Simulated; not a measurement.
# O8Hf3, a composed functional: a self-consistent calculation at fixed positions

Program: an electronic-structure code (development build), plane waves with its own PAW datasets. The cell is a crystal's, with a point defect. It was generated, and needn't be a real material.

## Input

Lengths are in Å, energies in eV and positions fractional. Keys for the starting density, mixing and convergence are left out.

```yaml
crystal:
  lattice:
    - [5.070242, 0.029961, 0.010219]
    - [0.030358, 5.14792, 0.030208]
    - [-0.840237, 0.025346, 5.177407]
  atoms:
    - { symbol: O, position: [0.447145, 0.766027, 0.498461] }
    - { symbol: O, position: [0.533641, 0.278533, 0.993974] }
    - { symbol: O, position: [0.56143, 0.223211, 0.528292] }
    - { symbol: O, position: [0.449382, 0.75807, 0.988209] }
    - { symbol: Hf, position: [0.298876, 0.044197, 0.20861] }
    - { symbol: Hf, position: [0.723984, 0.961521, 0.796747] }
    - { symbol: Hf, position: [0.253179, 0.451282, 0.706692] }
    - { symbol: O, position: [0.070375, 0.323611, 0.352679] }
    - { symbol: O, position: [0.92868, 0.841502, 0.166925] }
    - { symbol: O, position: [0.923704, 0.661874, 0.684435] }
    - { symbol: O, position: [0.081877, 0.18612, 0.84141] }
kpoints:
  mp_grid: { grid: [4, 4, 4], shift: [0.5, 0.5, 0.0] }
magnetization:
  spin_polarized: false
scf:
  occupations: { method: fermi_dirac }
  lower_state_search: "off"
hamiltonian:
  pseudopotentials: { kind: paw }
  xc: { exchange: { rpbe: 0.3, slater: 0.7 }, correlation: pbe }
total_charge: -1
basis:
  ecutwfc: 420
```

## Result

- Free energy: -50910.9750 eV per cell, -4628.2705 eV per atom (its zero depends on the PAW datasets)
- Energy extrapolated to zero smearing: -50910.7870 eV per cell
- Valence electrons: 127
- k-points at the start of the run: 32
- Spin: not polarised

Electrons near each atom are the smooth valence density's integral over a sphere (radii in Å: O 0.95, Hf 1.40). The spheres may overlap, only waves up to 11 Å⁻¹ are summed, and the values aren't ionic charges.

| Atom | Electrons |
|---|---|
| O 1 | 5.61 |
| O 2 | 5.66 |
| O 3 | 5.66 |
| O 4 | 5.64 |
| Hf 5 | 24.50 |
| Hf 6 | 24.62 |
| Hf 7 | 24.95 |
| O 8 | 5.58 |
| O 9 | 5.51 |
| O 10 | 5.68 |
| O 11 | 5.87 |

Long-wave Fourier components of the smooth valence density, as its integral over the cell times exp(-iG·r), in electrons:

| h k l | d, Å | Re | Im |
|---|---|---|---|
| 0 0 1 | 5.179 | 6.42 | 23.1 |
| 0 1 0 | 5.147 | 22.0 | -8.00 |
| 1 0 0 | 5.006 | -11.8 | -21.5 |
| 1 0 -1 | 3.923 | 15.5 | 4.31 |
| 0 1 1 | 3.672 | 14.9 | -16.9 |
| 0 1 -1 | 3.630 | 21.2 | 20.9 |
| 1 1 0 | 3.613 | -26.4 | 19.3 |
| 1 -1 0 | 3.565 | 8.09 | 18.4 |
| 1 0 1 | 3.345 | -19.2 | 6.29 |
| 1 1 -1 | 3.123 | 45.3 | 0.18 |
| 1 -1 -1 | 3.118 | 51.7 | -11.4 |
| 1 1 1 | 2.826 | -39.7 | -6.34 |
| 1 -1 1 | 2.784 | -38.1 | 0.98 |
| 0 0 2 | 2.589 | -31.8 | -6.47 |

This state isn't known to be the ground state.
